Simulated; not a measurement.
# Hg8Ir2, a composed functional: a self-consistent calculation at fixed positions

Program: an electronic-structure code (development build), plane waves with its own PAW datasets. The cell is a known structure type with other elements put in, at an estimated volume. It was generated, and needn't be a real material.

## Input

Lengths are in Å, energies in eV and positions fractional. Keys for the starting density, mixing and convergence are left out.

```yaml
crystal:
  lattice:
    - [6.30535505, 0.0, 0.0]
    - [0.0, 6.30535505, 0.0]
    - [0.0, 0.0, 5.65627422]
  atoms:
    - { symbol: Hg, position: [0.175, 0.675, 0.255] }
    - { symbol: Hg, position: [0.325, 0.175, 0.255] }
    - { symbol: Hg, position: [0.825, 0.325, 0.255] }
    - { symbol: Hg, position: [0.675, 0.825, 0.255] }
    - { symbol: Hg, position: [0.175, 0.325, 0.745] }
    - { symbol: Hg, position: [0.325, 0.825, 0.745] }
    - { symbol: Hg, position: [0.825, 0.675, 0.745] }
    - { symbol: Hg, position: [0.675, 0.175, 0.745] }
    - { symbol: Ir, position: [0.0, 0.0, 0.0] }
    - { symbol: Ir, position: [0.5, 0.5, 0.0] }
kpoints:
  mp_grid: { grid: [3, 3, 3], shift: [0.0, 0.0, 0.5] }
magnetization:
  spin_polarized: false
scf:
  occupations: { method: fermi_dirac }
  lower_state_search: "off"
hamiltonian:
  pseudopotentials: { kind: paw }
  xc: { exchange: b88, correlation: pbe }
basis:
  ecutwfc: 420
```

## Result

- Free energy: -134790.0928 eV per cell, -13479.0093 eV per atom (its zero depends on the PAW datasets)
- Energy extrapolated to zero smearing: -134790.0254 eV per cell
- Valence electrons: 194
- k-points at the start of the run: 6
- Spin: not polarised

Electrons near each atom are the smooth valence density's integral over a sphere (radii in Å: Hg 1.40, Ir 1.40). The spheres may overlap, only waves up to 11 Å⁻¹ are summed, and the values aren't ionic charges.

| Atom | Electrons |
|---|---|
| Hg 1 | 18.59 |
| Hg 2 | 18.59 |
| Hg 3 | 18.59 |
| Hg 4 | 18.59 |
| Hg 5 | 18.59 |
| Hg 6 | 18.59 |
| Hg 7 | 18.59 |
| Hg 8 | 18.59 |
| Ir 9 | 15.96 |
| Ir 10 | 15.96 |

Long-wave Fourier components of the smooth valence density, as its integral over the cell times exp(-iG·r), in electrons:

| h k l | d, Å | Re | Im |
|---|---|---|---|
| 0 0 1 | 5.656 | 24.7 | 0.00 |
| 1 1 0 | 4.459 | 0.36 | 0.00 |
| 1 -1 0 | 4.459 | 0.36 | 0.00 |
| 1 1 1 | 3.502 | 23.5 | 0.00 |
| 1 1 -1 | 3.502 | 23.5 | 0.00 |
| 1 -1 1 | 3.502 | 23.5 | 0.00 |
| 1 -1 -1 | 3.502 | 23.5 | 0.00 |
| 0 2 0 | 3.153 | -40.1 | 0.00 |
| 2 0 0 | 3.153 | -40.1 | 0.00 |
| 0 0 2 | 2.828 | -76.0 | 0.00 |
| 0 2 1 | 2.754 | 19.8 | 0.00 |
| 0 2 -1 | 2.754 | 19.8 | 0.00 |
| 2 0 1 | 2.754 | 19.8 | 0.00 |
| 2 0 -1 | 2.754 | 19.8 | 0.00 |

This state isn't known to be the ground state.
